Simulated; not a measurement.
# AsMnF6, PBE with spin-orbit coupling: a self-consistent calculation at fixed positions

Program: an electronic-structure code (development build), plane waves with its own PAW datasets. The cell is a known structure type with other elements put in, then strained and with its atoms displaced. It was generated, and needn't be a real material.

## Input

Lengths are in Å, energies in eV and positions fractional. Keys for the starting density, mixing and convergence are left out.

```yaml
crystal:
  lattice:
    - [2.700907, 4.676309, -0.008403]
    - [-2.673004, 4.660199, -0.010516]
    - [-0.007461, -3.121683, 4.700265]
  atoms:
    - { symbol: As, position: [0.98116, 0.022464, 0.000577] }
    - { symbol: Mn, position: [0.480903, 0.537663, 0.522129], spin: 4.5, spin_axis: [-0.00132, -0.55325, 0.83302] }
    - { symbol: F, position: [0.399657, 0.907309, 0.301509] }
    - { symbol: F, position: [0.993692, 0.449791, 0.265314] }
    - { symbol: F, position: [0.869844, 0.983607, 0.260982] }
    - { symbol: F, position: [0.60652, 0.24017, 0.816846] }
    - { symbol: F, position: [0.02184, 0.59449, 0.746386] }
    - { symbol: F, position: [0.171813, 0.961344, 0.709487] }
kpoints:
  mp_grid: { grid: [4, 4, 4], shift: [0.0, 0.5, 0.0] }
magnetization:
  noncollinear: true
  spin_orbit: true
scf:
  occupations: { method: gaussian, width: 0.1134 }
hamiltonian:
  pseudopotentials: { kind: paw_fr }
  xc: pbe
basis:
  ecutwfc: 420
```

## Result

- Free energy: -13602.3856 eV per cell, -1700.2982 eV per atom (its zero depends on the PAW datasets)
- Energy extrapolated to zero smearing: -13602.3775 eV per cell
- Valence electrons: 72
- k-points at the start of the run: 64
- Spin: spinor wavefunctions
- Total spin moment of the cell: about (0.0, -2.3, 3.5) μB

Electrons near each atom are the smooth valence density's integral over a sphere (radii in Å: As 1.40, Mn 1.40, F 0.96). The spheres may overlap, only waves up to 11 Å⁻¹ are summed, and the values aren't ionic charges. The spin moments are the program's own, under a smooth weight round each atom that overlaps its neighbours', so an atom can show some of a neighbour's spin and they needn't add up to the total.

| Atom | Electrons | Spin moment (x, y, z), μB |
|---|---|---|
| As 1 | 14.35 | 0.00, 0.09, -0.14 |
| Mn 2 | 13.35 | -0.01, -2.40, 3.61 |
| F 3 | 6.62 | 0.00, 0.04, -0.07 |
| F 4 | 6.62 | 0.00, 0.03, -0.05 |
| F 5 | 6.63 | 0.00, 0.04, -0.06 |
| F 6 | 6.69 | 0.00, 0.03, -0.04 |
| F 7 | 6.62 | 0.00, 0.05, -0.08 |
| F 8 | 6.63 | 0.00, -0.02, 0.03 |

Long-wave Fourier components of the smooth valence density, as its integral over the cell times exp(-iG·r), in electrons:

| h k l | d, Å | Re | Im |
|---|---|---|---|
| 0 0 1 | 4.694 | -2.35 | 1.20 |
| 1 1 -1 | 4.436 | 8.47 | -2.46 |
| 1 0 0 | 4.431 | 9.60 | -1.55 |
| 0 1 0 | 4.408 | 6.83 | 2.16 |
| 1 0 -1 | 3.894 | 16.1 | 9.12 |
| 1 1 0 | 3.884 | 21.3 | -0.14 |
| 0 1 -1 | 3.882 | 17.1 | -2.40 |
| 1 1 -2 | 2.816 | 23.3 | 1.00 |
| 1 0 1 | 2.809 | 20.7 | 3.20 |
| 0 1 1 | 2.802 | 18.4 | -11.8 |
| 2 1 -1 | 2.700 | 8.23 | 3.69 |
| 1 -1 0 | 2.687 | 4.84 | -0.84 |
| 1 2 -1 | 2.686 | 5.23 | -4.36 |
| 1 0 -2 | 2.413 | -5.85 | 3.51 |

This state isn't known to be the ground state.
